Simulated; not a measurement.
# LuFe2O4, r2SCAN +U: a self-consistent calculation at fixed positions

Program: an electronic-structure code (development build), plane waves with its own PAW datasets. The cell is strained, with displaced atoms. It was generated, and needn't be a real material.

## Input

Lengths are in Å, energies in eV and positions fractional. Keys for the starting density, mixing and convergence are left out.

```yaml
crystal:
  lattice:
    - [3.441376, 0.066842, 0.03519]
    - [-1.662801, 3.054361, 0.00335]
    - [0.047596, -1.999284, 8.663905]
  atoms:
    - { symbol: Lu, position: [0.032771, 0.007702, 0.993138] }
    - { symbol: Fe, position: [0.267454, 0.425303, 0.643311] }
    - { symbol: Fe, position: [0.845802, 0.56157, 0.340444] }
    - { symbol: O, position: [0.098713, 0.247536, 0.389426] }
    - { symbol: O, position: [0.854583, 0.761352, 0.643346] }
    - { symbol: O, position: [0.28255, 0.571211, 0.868298] }
    - { symbol: O, position: [0.722637, 0.416548, 0.118234] }
kpoints:
  mp_grid: { grid: [6, 6, 2], shift: [0.5, 0.0, 0.0] }
magnetization:
  spin_polarized: true
scf:
  occupations: { method: fermi_dirac }
hamiltonian:
  pseudopotentials: { kind: paw }
  xc: r2scan
  hubbard:
    projectors: all-electron-ortho-atomic
    sites: [{ species: Fe, l: d, u_eff: 5.65 }]
basis:
  ecutwfc: 500
```

## Result

- Free energy: -25991.3468 eV per cell, -3713.0495 eV per atom (its zero depends on the PAW datasets)
- Energy extrapolated to zero smearing: -25991.3462 eV per cell
- Valence electrons: 81
- k-points at the start of the run: 36
- Spin: collinear
- Total spin moment of the cell: about 1.0 μB

Electrons near each atom are the smooth valence density's integral over a sphere (radii in Å: Lu 1.40, Fe 1.40, O 0.95). The spheres may overlap, only waves up to 11 Å⁻¹ are summed, and the values aren't ionic charges. The spin moments are the program's own, from other spheres that don't overlap.

| Atom | Electrons | Spin moment, μB |
|---|---|---|
| Lu 1 | 22.96 | 0.00 |
| Fe 2 | 15.51 | 3.87 |
| Fe 3 | 15.78 | -3.18 |
| O 4 | 5.76 | 0.00 |
| O 5 | 5.76 | 0.24 |
| O 6 | 5.78 | 0.11 |
| O 7 | 5.77 | -0.01 |

Long-wave Fourier components of the smooth valence density, as the integral over the cell of the density times exp(-iG·r), in electrons:

| h k l | d, Å | Re | Im |
|---|---|---|---|
| 0 0 1 | 8.676 | 6.16 | 1.19 |
| 0 0 2 | 4.338 | 11.5 | 1.22 |
| 0 1 -1 | 3.060 | 25.2 | -1.41 |
| 1 0 0 | 3.042 | 27.1 | -4.22 |
| 0 1 0 | 3.011 | -11.0 | -1.89 |
| 1 0 -1 | 2.957 | -10.0 | 4.29 |
| 1 -1 0 | 2.934 | 24.2 | -3.16 |
| 0 0 3 | 2.892 | 37.4 | 2.46 |
| 1 -1 1 | 2.890 | -10.1 | 5.04 |
| 1 0 1 | 2.790 | 25.7 | -7.22 |
| 0 1 -2 | 2.774 | 26.6 | -4.68 |
| 1 -1 -1 | 2.681 | 24.9 | -12.1 |
| 0 1 1 | 2.670 | 19.8 | 1.84 |
| 1 0 -2 | 2.607 | 16.9 | -13.4 |

This state isn't known to be the ground state.
